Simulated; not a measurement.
# Sb2Cd2Cl2S4, r2SCAN: a self-consistent calculation at fixed positions

Program: an electronic-structure code (development build), plane waves with its own PAW datasets. The cell is disordered. It was generated, and needn't be a real material.

## Input

Lengths are in Å, energies in eV and positions fractional. Keys for the starting density, mixing and convergence are left out.

```yaml
crystal:
  lattice:
    - [6.528807, 0.13383, 0.087932]
    - [-0.905304, 5.70693, -0.184275]
    - [0.263289, -1.171942, 6.517988]
  atoms:
    - { symbol: Sb, position: [0.477039, 0.484838, 0.88458] }
    - { symbol: Sb, position: [0.777335, 0.194532, 0.580176] }
    - { symbol: Cd, position: [0.258108, 0.144404, 0.490661] }
    - { symbol: Cd, position: [0.056689, 0.591876, 0.381818] }
    - { symbol: Cl, position: [0.589245, 0.42474, 0.290729] }
    - { symbol: Cl, position: [0.164086, 0.178521, 0.069231] }
    - { symbol: S, position: [0.035355, 0.529008, 0.891493] }
    - { symbol: S, position: [0.838979, 0.904579, 0.878612] }
    - { symbol: S, position: [0.445219, 0.962245, 0.817142] }
    - { symbol: S, position: [0.603916, 0.870955, 0.221724] }
kpoints:
  mp_grid: { grid: [3, 3, 3], shift: [0.0, 0.5, 0.5] }
magnetization:
  spin_polarized: false
scf:
  occupations: { method: fermi_dirac }
  lower_state_search: "off"
hamiltonian:
  pseudopotentials: { kind: paw }
  xc: r2scan
basis:
  ecutwfc: 500
```

## Result

- Free energy: -35321.7922 eV per cell, -3532.1792 eV per atom (its zero depends on the PAW datasets)
- Energy extrapolated to zero smearing: -35321.7002 eV per cell
- Valence electrons: 108
- k-points at the start of the run: 14
- Spin: not polarised

Electrons near each atom are the smooth valence density's integral over a sphere (radii in Å: Sb 1.40, Cd 1.40, Cl 1.28, S 1.32). The spheres may overlap, only waves up to 11 Å⁻¹ are summed, and the values aren't ionic charges.

| Atom | Electrons |
|---|---|
| Sb 1 | 12.77 |
| Sb 2 | 12.83 |
| Cd 3 | 18.52 |
| Cd 4 | 18.50 |
| Cl 5 | 6.16 |
| Cl 6 | 6.18 |
| S 7 | 5.04 |
| S 8 | 4.96 |
| S 9 | 5.08 |
| S 10 | 5.03 |

Long-wave Fourier components of the smooth valence density, as its integral over the cell times exp(-iG·r), in electrons:

| h k l | d, Å | Re | Im |
|---|---|---|---|
| 0 0 1 | 6.476 | -18.6 | -0.55 |
| 1 0 0 | 6.468 | 2.24 | -10.9 |
| 0 1 0 | 5.602 | -7.50 | -16.8 |
| 0 1 -1 | 4.753 | -14.3 | 7.39 |
| 1 0 1 | 4.625 | -21.1 | -3.55 |
| 1 -1 0 | 4.535 | 0.57 | -6.62 |
| 1 0 -1 | 4.529 | -8.13 | 16.5 |
| 1 -1 1 | 4.082 | 10.5 | 16.5 |
| 1 1 0 | 3.987 | -9.54 | 6.06 |
| 0 1 1 | 3.859 | -0.20 | 19.9 |
| 1 1 -1 | 3.620 | 8.55 | -14.0 |
| 1 -1 -1 | 3.432 | 21.6 | 5.66 |
| 0 0 2 | 3.238 | 16.4 | 22.6 |
| 2 0 0 | 3.234 | 1.09 | -8.49 |

This state isn't known to be the ground state.
